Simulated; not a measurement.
# SnLuAu, r2SCAN: a self-consistent calculation at fixed positions

Program: an electronic-structure code (development build), plane waves with its own PAW datasets. The cell matches entry 1510228 of the Crystallography Open Database, at 1.005 times its volume per atom.

## Input

Lengths are in Å, energies in eV and positions fractional. Keys for the starting density, mixing and convergence are left out.

```yaml
crystal:
  lattice:
    - [0.0, 3.288059, 3.288059]
    - [3.288059, 0.0, 3.288059]
    - [3.288059, 3.288059, 0.0]
  atoms:
    - { symbol: Sn, position: [0.0, 0.0, 0.0] }
    - { symbol: Lu, position: [0.5, 0.5, 0.5] }
    - { symbol: Au, position: [0.25, 0.25, 0.25] }
kpoints:
  mp_grid: { grid: [5, 5, 5], shift: [0.0, 0.0, 0.0] }
magnetization:
  spin_polarized: false
scf:
  occupations: { method: fermi_dirac, width: 0.0734 }
  lower_state_search: "off"
hamiltonian:
  pseudopotentials: { kind: paw }
  xc: r2scan
basis:
  ecutwfc: 500
```

## Result

- Free energy: -33948.4867 eV per cell, -11316.1622 eV per atom (its zero depends on the PAW datasets)
- Energy extrapolated to zero smearing: -33948.4835 eV per cell
- Valence electrons: 58
- k-points at the start of the run: 10
- Spin: not polarised

Electrons near each atom are the smooth valence density's integral over a sphere (radii in Å: Sn 1.40, Lu 1.40, Au 1.40). The spheres may overlap, only waves up to 11 Å⁻¹ are summed, and the values aren't ionic charges.

| Atom | Electrons |
|---|---|
| Sn 1 | 12.33 |
| Lu 2 | 22.88 |
| Au 3 | 18.09 |

Long-wave Fourier components of the smooth valence density, as its integral over the cell times exp(-iG·r), in electrons:

| h k l | d, Å | Re | Im |
|---|---|---|---|
| 0 0 1 | 3.797 | -9.55 | -14.0 |
| 0 1 0 | 3.797 | -9.55 | -14.0 |
| 1 0 0 | 3.797 | -9.55 | -14.0 |
| 1 1 1 | 3.797 | -9.55 | 14.0 |
| 0 1 1 | 3.288 | 14.2 | 0.00 |
| 1 0 1 | 3.288 | 14.2 | 0.00 |
| 1 1 0 | 3.288 | 14.2 | 0.00 |
| 0 1 -1 | 2.325 | 29.4 | 0.00 |
| 1 0 -1 | 2.325 | 29.4 | 0.00 |
| 1 1 2 | 2.325 | 29.4 | 0.00 |
| 1 -1 0 | 2.325 | 29.4 | 0.00 |
| 1 2 1 | 2.325 | 29.4 | 0.00 |
| 2 1 1 | 2.325 | 29.4 | 0.00 |
| 0 1 2 | 1.983 | -7.34 | 6.79 |

This state isn't known to be the ground state.
